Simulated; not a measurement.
# Cu2F4, r2SCAN: a self-consistent calculation at fixed positions

Program: an electronic-structure code (development build), plane waves with its own PAW datasets. The cell is a known structure type with other elements put in, at an estimated volume. It was generated, and needn't be a real material.

## Input

Lengths are in Å, energies in eV and positions fractional. Keys for the starting density, mixing and convergence are left out.

```yaml
crystal:
  lattice:
    - [4.92626531, 0.0, 0.0]
    - [0.0, 4.92626531, 0.0]
    - [0.0, 0.0, 3.3637663]
  atoms:
    - { symbol: Cu, position: [0.0, 0.0, 0.0] }
    - { symbol: Cu, position: [0.5, 0.5, 0.5] }
    - { symbol: F, position: [0.302, 0.302, 0.0] }
    - { symbol: F, position: [0.198, 0.802, 0.5] }
    - { symbol: F, position: [0.698, 0.698, 0.0] }
    - { symbol: F, position: [0.802, 0.198, 0.5] }
kpoints:
  mp_grid: { grid: [4, 4, 5], shift: [0.5, 0.5, 0.5] }
magnetization:
  spin_polarized: false
scf:
  occupations: { method: fermi_dirac, width: 0.0419 }
  lower_state_search: "off"
hamiltonian:
  pseudopotentials: { kind: paw }
  xc: r2scan
basis:
  ecutwfc: 500
```

## Result

- Free energy: -16499.0447 eV per cell, -2749.8408 eV per atom (its zero depends on the PAW datasets)
- Energy extrapolated to zero smearing: -16499.0155 eV per cell
- Valence electrons: 66
- k-points at the start of the run: 9
- Spin: not polarised

Electrons near each atom are the smooth valence density's integral over a sphere (radii in Å: Cu 1.40, F 0.96). The spheres may overlap, only waves up to 11 Å⁻¹ are summed, and the values aren't ionic charges.

| Atom | Electrons |
|---|---|
| Cu 1 | 18.07 |
| Cu 2 | 18.07 |
| F 3 | 6.67 |
| F 4 | 6.67 |
| F 5 | 6.67 |
| F 6 | 6.67 |

Long-wave Fourier components of the smooth valence density, as its integral over the cell times exp(-iG·r), in electrons:

| h k l | d, Å | Re | Im |
|---|---|---|---|
| 1 1 0 | 3.483 | 32.8 | 0.00 |
| 1 -1 0 | 3.483 | 32.8 | 0.00 |
| 0 1 1 | 2.778 | 21.1 | 0.00 |
| 0 1 -1 | 2.778 | 21.1 | 0.00 |
| 1 0 1 | 2.778 | 21.1 | 0.00 |
| 1 0 -1 | 2.778 | 21.1 | 0.00 |
| 0 2 0 | 2.463 | 10.9 | 0.00 |
| 2 0 0 | 2.463 | 10.9 | 0.00 |
| 1 1 1 | 2.420 | -17.1 | 0.00 |
| 1 1 -1 | 2.420 | -17.1 | 0.00 |
| 1 -1 1 | 2.420 | 17.1 | 0.00 |
| 1 -1 -1 | 2.420 | 17.1 | 0.00 |
| 1 2 0 | 2.203 | 10.1 | 0.00 |
| 1 -2 0 | 2.203 | -10.1 | 0.00 |

This state isn't known to be the ground state.
